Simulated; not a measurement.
# NdO3Co, PBE: a self-consistent calculation at fixed positions

Program: an electronic-structure code (development build), plane waves with its own PAW datasets. The cell is a known structure type with other elements put in, then strained and with its atoms displaced. It was generated, and needn't be a real material.

## Input

Lengths are in Å, energies in eV and positions fractional. Keys for the starting density, mixing and convergence are left out.

```yaml
crystal:
  lattice:
    - [3.816699, 0.019525, 0.056238]
    - [0.019525, 3.828352, 0.010152]
    - [0.056238, 0.010152, 3.830079]
  atoms:
    - { symbol: Nd, position: [0.018145, 0.984712, 0.979995] }
    - { symbol: O, position: [0.494486, 0.507914, 0.004204] }
    - { symbol: O, position: [0.012311, 0.496557, 0.500762] }
    - { symbol: O, position: [0.509507, 0.02208, 0.520583] }
    - { symbol: Co, position: [0.497538, 0.483956, 0.520201] }
kpoints:
  mp_grid: { grid: [5, 5, 5], shift: [0.5, 0.0, 0.5] }
magnetization:
  spin_polarized: false
scf:
  occupations: { method: fermi_dirac }
  lower_state_search: "off"
hamiltonian:
  pseudopotentials: { kind: paw }
  xc: pbe
basis:
  ecutwfc: 420
```

## Result

- Free energy: -14160.5954 eV per cell, -2832.1191 eV per atom (its zero depends on the PAW datasets)
- Energy extrapolated to zero smearing: -14160.2824 eV per cell
- Valence electrons: 49
- k-points at the start of the run: 63
- Spin: not polarised

Electrons near each atom are the smooth valence density's integral over a sphere (radii in Å: Nd 1.40, O 0.95, Co 1.39). The spheres may overlap, only waves up to 11 Å⁻¹ are summed, and the values aren't ionic charges.

| Atom | Electrons |
|---|---|
| Nd 1 | 11.36 |
| O 2 | 5.67 |
| O 3 | 5.68 |
| O 4 | 5.70 |
| Co 5 | 18.05 |

Long-wave Fourier components of the smooth valence density, as the integral over the cell of the density times exp(-iG·r), in electrons:

| h k l | d, Å | Re | Im |
|---|---|---|---|
| 0 0 1 | 3.829 | -10.4 | 3.37 |
| 0 1 0 | 3.828 | -10.5 | -1.13 |
| 1 0 0 | 3.815 | -10.5 | -1.44 |
| 1 0 1 | 2.743 | 13.3 | -1.75 |
| 1 1 0 | 2.716 | 13.3 | 2.28 |
| 0 1 1 | 2.714 | 13.3 | 2.47 |
| 0 1 -1 | 2.700 | 13.0 | 2.75 |
| 1 -1 0 | 2.689 | 13.1 | -1.75 |
| 1 0 -1 | 2.664 | 12.8 | 0.68 |
| 1 1 1 | 2.241 | 3.86 | -0.94 |
| 1 -1 1 | 2.218 | 4.14 | 1.55 |
| 1 1 -1 | 2.190 | 4.04 | -3.44 |
| 1 -1 -1 | 2.183 | 3.42 | -0.94 |
| 0 0 2 | 1.914 | 19.9 | -2.52 |

This state isn't known to be the ground state. Spin polarisation was switched off, and a magnetic state may lie much lower.
